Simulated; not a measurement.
# Te2Ge2O7, a composed functional: a self-consistent calculation at fixed positions

Program: an electronic-structure code (development build), plane waves with its own PAW datasets. The cell is a known structure type with other elements put in, at an estimated volume. It was generated, and needn't be a real material.

## Input

Lengths are in Å, energies in eV and positions fractional. Keys for the starting density, mixing and convergence are left out.

```yaml
crystal:
  lattice:
    - [3.470614, 4.580667, 0.0]
    - [3.470614, -4.580667, 0.0]
    - [1.111568, 0.0, -5.013953]
  atoms:
    - { symbol: Te, position: [0.30714, 0.69286, 0.0] }
    - { symbol: Te, position: [0.69286, 0.30714, 0.0] }
    - { symbol: Ge, position: [0.23254, 0.23254, 0.59248] }
    - { symbol: Ge, position: [0.76746, 0.76746, 0.40752] }
    - { symbol: O, position: [0.0, 0.0, 0.5] }
    - { symbol: O, position: [0.4084, 0.4084, 0.2718] }
    - { symbol: O, position: [0.5916, 0.5916, 0.7282] }
    - { symbol: O, position: [0.4049, 0.0733, 0.7879] }
    - { symbol: O, position: [0.9267, 0.5951, 0.2121] }
    - { symbol: O, position: [0.5951, 0.9267, 0.2121] }
    - { symbol: O, position: [0.0733, 0.4049, 0.7879] }
kpoints:
  mp_grid: { grid: [4, 4, 4], shift: [0.0, 0.0, 0.0] }
magnetization:
  spin_polarized: false
scf:
  occupations: { method: fermi_dirac }
  lower_state_search: "off"
hamiltonian:
  pseudopotentials: { kind: paw }
  xc: { exchange: { slater: 0.2, b88: 0.8 }, correlation: lyp }
basis:
  ecutwfc: 420
```

## Result

- Free energy: -26409.8598 eV per cell, -2400.8963 eV per atom (its zero depends on the PAW datasets)
- Energy extrapolated to zero smearing: -26409.8103 eV per cell
- Valence electrons: 102
- k-points at the start of the run: 24
- Spin: not polarised

Electrons near each atom are the smooth valence density's integral over a sphere (radii in Å: Te 1.40, Ge 1.40, O 0.95). The spheres may overlap, only waves up to 11 Å⁻¹ are summed, and the values aren't ionic charges.

| Atom | Electrons |
|---|---|
| Te 1 | 13.92 |
| Te 2 | 13.92 |
| Ge 3 | 14.29 |
| Ge 4 | 14.29 |
| O 5 | 5.80 |
| O 6 | 5.70 |
| O 7 | 5.70 |
| O 8 | 5.68 |
| O 9 | 5.68 |
| O 10 | 5.68 |
| O 11 | 5.68 |

Long-wave Fourier components of the smooth valence density, as its integral over the cell times exp(-iG·r), in electrons:

| h k l | d, Å | Re | Im |
|---|---|---|---|
| 0 1 0 | 5.448 | -9.43 | 0.00 |
| 1 0 0 | 5.448 | -9.43 | 0.00 |
| 0 0 1 | 5.014 | 3.66 | 0.00 |
| 1 -1 0 | 4.581 | 10.0 | 0.00 |
| 0 1 1 | 4.058 | 2.58 | 0.00 |
| 1 0 1 | 4.058 | 2.58 | 0.00 |
| 0 1 -1 | 3.406 | -27.8 | 0.00 |
| 1 0 -1 | 3.406 | -27.8 | 0.00 |
| 1 1 0 | 3.388 | -9.54 | 0.00 |
| 1 -1 1 | 3.382 | -40.3 | 0.00 |
| 1 -1 -1 | 3.382 | -40.3 | 0.00 |
| 1 1 1 | 3.140 | 38.5 | 0.00 |
| 1 -2 0 | 2.784 | 13.3 | 0.00 |
| 2 -1 0 | 2.784 | 13.3 | 0.00 |

This state isn't known to be the ground state.
